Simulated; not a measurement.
# Cu3SbSe4, LDA: a self-consistent calculation at fixed positions

Program: an electronic-structure code (development build), plane waves with its own PAW datasets. The cell matches entry 8104120 of the Crystallography Open Database, at 1.048 times its volume per atom.

## Input

Lengths are in Å, energies in eV and positions fractional. Keys for the starting density, mixing and convergence are left out.

```yaml
crystal:
  lattice:
    - [0.0, 5.749245, 0.0]
    - [5.749245, 0.0, 0.0]
    - [2.874623, 2.874623, -5.728019]
  atoms:
    - { symbol: Cu, position: [0.5, 0.5, 0.0], spin: 1, spin_axis: [-0.29456, -0.95043, -0.09956] }
    - { symbol: Sb, position: [0.0, 0.0, 0.0] }
    - { symbol: Se, position: [0.61081, 0.61081, 0.26258] }
    - { symbol: Se, position: [0.38919, 0.87339, 0.73742] }
    - { symbol: Se, position: [0.12661, 0.12661, 0.26258] }
    - { symbol: Se, position: [0.87339, 0.38919, 0.73742] }
    - { symbol: Cu, position: [0.75, 0.25, 0.5], spin: 1, spin_axis: [0.66821, 0.72574, 0.16368] }
    - { symbol: Cu, position: [0.25, 0.75, 0.5], spin: 1, spin_axis: [0.59974, 0.64829, 0.46908] }
kpoints:
  mp_grid: { grid: [4, 4, 3], shift: [0.0, 0.0, 0.5] }
magnetization:
  noncollinear: true
  spin_orbit: false
scf:
  occupations: { method: fermi_dirac, width: 0.0139 }
hamiltonian:
  pseudopotentials: { kind: paw }
  xc: lda
basis:
  ecutwfc: 420
```

## Result

- Free energy: -47536.7050 eV per cell, -5942.0881 eV per atom (its zero depends on the PAW datasets)
- Energy extrapolated to zero smearing: -47536.7036 eV per cell
- Valence electrons: 136
- k-points at the start of the run: 48
- Spin: spinor wavefunctions, with every site's spin moment under 0.01 μB

Electrons near each atom are the smooth valence density's integral over a sphere (radii in Å: Cu 1.40, Sb 1.40, Se 1.40). The spheres may overlap, only waves up to 11 Å⁻¹ are summed, and the values aren't ionic charges.

| Atom | Electrons |
|---|---|
| Cu 1 | 18.46 |
| Sb 2 | 13.11 |
| Se 3 | 15.03 |
| Se 4 | 15.03 |
| Se 5 | 15.03 |
| Se 6 | 15.03 |
| Cu 7 | 18.53 |
| Cu 8 | 18.53 |

Long-wave Fourier components of the smooth valence density, as its integral over the cell times exp(-iG·r), in electrons:

| h k l | d, Å | Re | Im |
|---|---|---|---|
| 0 0 1 | 5.728 | -9.46 | 0.00 |
| 1 0 1 | 5.138 | -7.02 | 0.00 |
| 0 1 0 | 5.138 | -7.02 | 0.00 |
| 0 1 1 | 5.138 | -7.02 | 0.00 |
| 1 0 0 | 5.138 | -7.02 | 0.00 |
| 1 -1 0 | 4.065 | -5.47 | 0.00 |
| 1 1 1 | 4.065 | -5.46 | 0.00 |
| 1 1 0 | 3.315 | 55.0 | -45.9 |
| 1 1 2 | 3.315 | 55.0 | 45.9 |
| 1 -1 1 | 3.315 | 55.0 | -45.9 |
| 1 -1 -1 | 3.315 | 55.0 | 45.9 |
| 0 1 2 | 3.181 | -4.08 | 0.00 |
| 0 1 -1 | 3.181 | -4.08 | 0.00 |
| 1 0 2 | 3.181 | -4.08 | 0.00 |

This state isn't known to be the ground state.
